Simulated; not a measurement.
# Ir2B2Ca, PBE with spin-orbit coupling: a self-consistent calculation at fixed positions

Program: an electronic-structure code (development build), plane waves with its own PAW datasets. The cell is a known structure type with other elements put in, at an estimated volume. It was generated, and needn't be a real material.

## Input

Lengths are in Å, energies in eV and positions fractional. Keys for the starting density, mixing and convergence are left out.

```yaml
crystal:
  lattice:
    - [0.0, 3.692088, 0.0]
    - [3.692088, 0.0, 0.0]
    - [1.846044, 1.846044, -5.351417]
  atoms:
    - { symbol: Ir, position: [0.75, 0.25, 0.5], spin: 1, spin_axis: [0.31004, 0.31004, -0.89875] }
    - { symbol: Ir, position: [0.25, 0.75, 0.5], spin: 1, spin_axis: [0.31004, 0.31004, -0.89875] }
    - { symbol: B, position: [0.375, 0.375, 0.25] }
    - { symbol: B, position: [0.625, 0.625, 0.75] }
    - { symbol: Ca, position: [0.0, 0.0, 0.0] }
kpoints:
  mp_grid: { grid: [5, 5, 4], shift: [0.5, 0.5, 0.0] }
magnetization:
  noncollinear: true
  spin_orbit: true
scf:
  occupations: { method: gaussian, width: 0.0369 }
hamiltonian:
  pseudopotentials: { kind: paw_fr }
  xc: pbe
basis:
  ecutwfc: 420
```

## Result

- Free energy: -26064.3736 eV per cell, -5212.8747 eV per atom (its zero depends on the PAW datasets)
- Energy extrapolated to zero smearing: -26064.3728 eV per cell
- Valence electrons: 50
- k-points at the start of the run: 33
- Spin: spinor wavefunctions, with every site's spin moment under 0.01 μB

Electrons near each atom are the smooth valence density's integral over a sphere (radii in Å: Ir 1.40, B 1.15, Ca 1.40). The spheres may overlap, only waves up to 11 Å⁻¹ are summed, and the values aren't ionic charges.

| Atom | Electrons |
|---|---|
| Ir 1 | 16.29 |
| Ir 2 | 16.29 |
| B 3 | 2.74 |
| B 4 | 2.74 |
| Ca 5 | 8.50 |

Long-wave Fourier components of the smooth valence density, as the integral over the cell of the density times exp(-iG·r), in electrons:

| h k l | d, Å | Re | Im |
|---|---|---|---|
| 0 0 1 | 5.351 | -20.4 | 0.00 |
| 0 1 0 | 3.490 | 3.98 | 0.00 |
| 1 0 0 | 3.490 | 3.98 | 0.00 |
| 0 1 1 | 3.490 | 3.98 | 0.00 |
| 1 0 1 | 3.490 | 3.98 | 0.00 |
| 0 0 2 | 2.676 | 20.2 | 0.00 |
| 1 1 1 | 2.611 | -9.97 | 0.00 |
| 1 -1 0 | 2.611 | -9.97 | 0.00 |
| 0 1 2 | 2.566 | 6.23 | 0.00 |
| 0 1 -1 | 2.566 | 6.23 | 0.00 |
| 1 0 2 | 2.566 | 6.23 | 0.00 |
| 1 0 -1 | 2.566 | 6.23 | 0.00 |
| 1 1 0 | 2.346 | 19.1 | 0.00 |
| 1 1 2 | 2.346 | 19.1 | 0.00 |

This state isn't known to be the ground state.
